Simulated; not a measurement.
# Sb2Mn2Eu, a composed functional: a self-consistent calculation at fixed positions

Program: an electronic-structure code (development build), plane waves with its own PAW datasets. The cell matches entry 1525185 of the Crystallography Open Database, at 1.034 times its volume per atom.

## Input

Lengths are in Å, energies in eV and positions fractional. Keys for the starting density, mixing and convergence are left out.

```yaml
crystal:
  lattice:
    - [4.6208007, 0.0, 0.0]
    - [-2.31040035, 4.00173474, 0.0]
    - [0.0, 0.0, 7.74514953]
  atoms:
    - { symbol: Sb, position: [0.3333, 0.6667, 0.26] }
    - { symbol: Sb, position: [0.6667, 0.3333, 0.74] }
    - { symbol: Mn, position: [0.3333, 0.6667, 0.62], spin: 4.5 }
    - { symbol: Mn, position: [0.6667, 0.3333, 0.38], spin: -4.5 }
    - { symbol: Eu, position: [0.0, 0.0, 0.0], spin: 7.0 }
kpoints:
  mp_grid: { grid: [5, 5, 3], shift: [0, 0, 0] }
magnetization:
  spin_polarized: true
scf:
  occupations: { method: fermi_dirac }
hamiltonian:
  pseudopotentials: { kind: paw }
  xc: { exchange: pbe, correlation: pbe, exx: { coeff: 0.431 } }
basis:
  ecutwfc: 420
```

## Result

- Free energy: -29550.3143 eV per cell, -5910.0629 eV per atom (its zero depends on the PAW datasets)
- Energy extrapolated to zero smearing: -29550.3143 eV per cell
- Valence electrons: 77
- k-points at the start of the run: 24
- Spin: collinear
- Total spin moment of the cell: about 7.0 μB

Electrons near each atom are the smooth valence density's integral over a sphere (radii in Å: Sb 1.40, Mn 1.40, Eu 1.40). The spheres may overlap, only waves up to 11 Å⁻¹ are summed, and the values aren't ionic charges. The spin moments are the program's own, from other spheres that don't overlap.

| Atom | Electrons | Spin moment, μB |
|---|---|---|
| Sb 1 | 13.32 | 0.00 |
| Sb 2 | 13.32 | -0.04 |
| Mn 3 | 13.83 | 4.60 |
| Mn 4 | 13.83 | -4.61 |
| Eu 5 | 14.80 | 6.98 |

Long-wave Fourier components of the smooth valence density, as its integral over the cell times exp(-iG·r), in electrons:

| h k l | d, Å | Re | Im |
|---|---|---|---|
| 0 0 1 | 7.745 | -6.83 | 0.00 |
| 0 1 0 | 4.002 | -10.8 | 0.00 |
| 1 0 0 | 4.002 | -10.8 | 0.00 |
| 1 -1 0 | 4.002 | -10.8 | 0.00 |
| 0 0 2 | 3.873 | -8.15 | -0.01 |
| 0 1 1 | 3.555 | 24.3 | 0.00 |
| 0 1 -1 | 3.555 | 15.7 | 0.00 |
| 1 0 1 | 3.555 | 15.7 | 0.00 |
| 1 0 -1 | 3.555 | 24.3 | 0.00 |
| 1 -1 1 | 3.555 | 24.3 | 0.00 |
| 1 -1 -1 | 3.555 | 15.7 | 0.00 |
| 0 1 2 | 2.783 | 32.0 | 0.00 |
| 0 1 -2 | 2.783 | 1.66 | 0.00 |
| 1 0 2 | 2.783 | 1.66 | 0.00 |

This state isn't known to be the ground state.
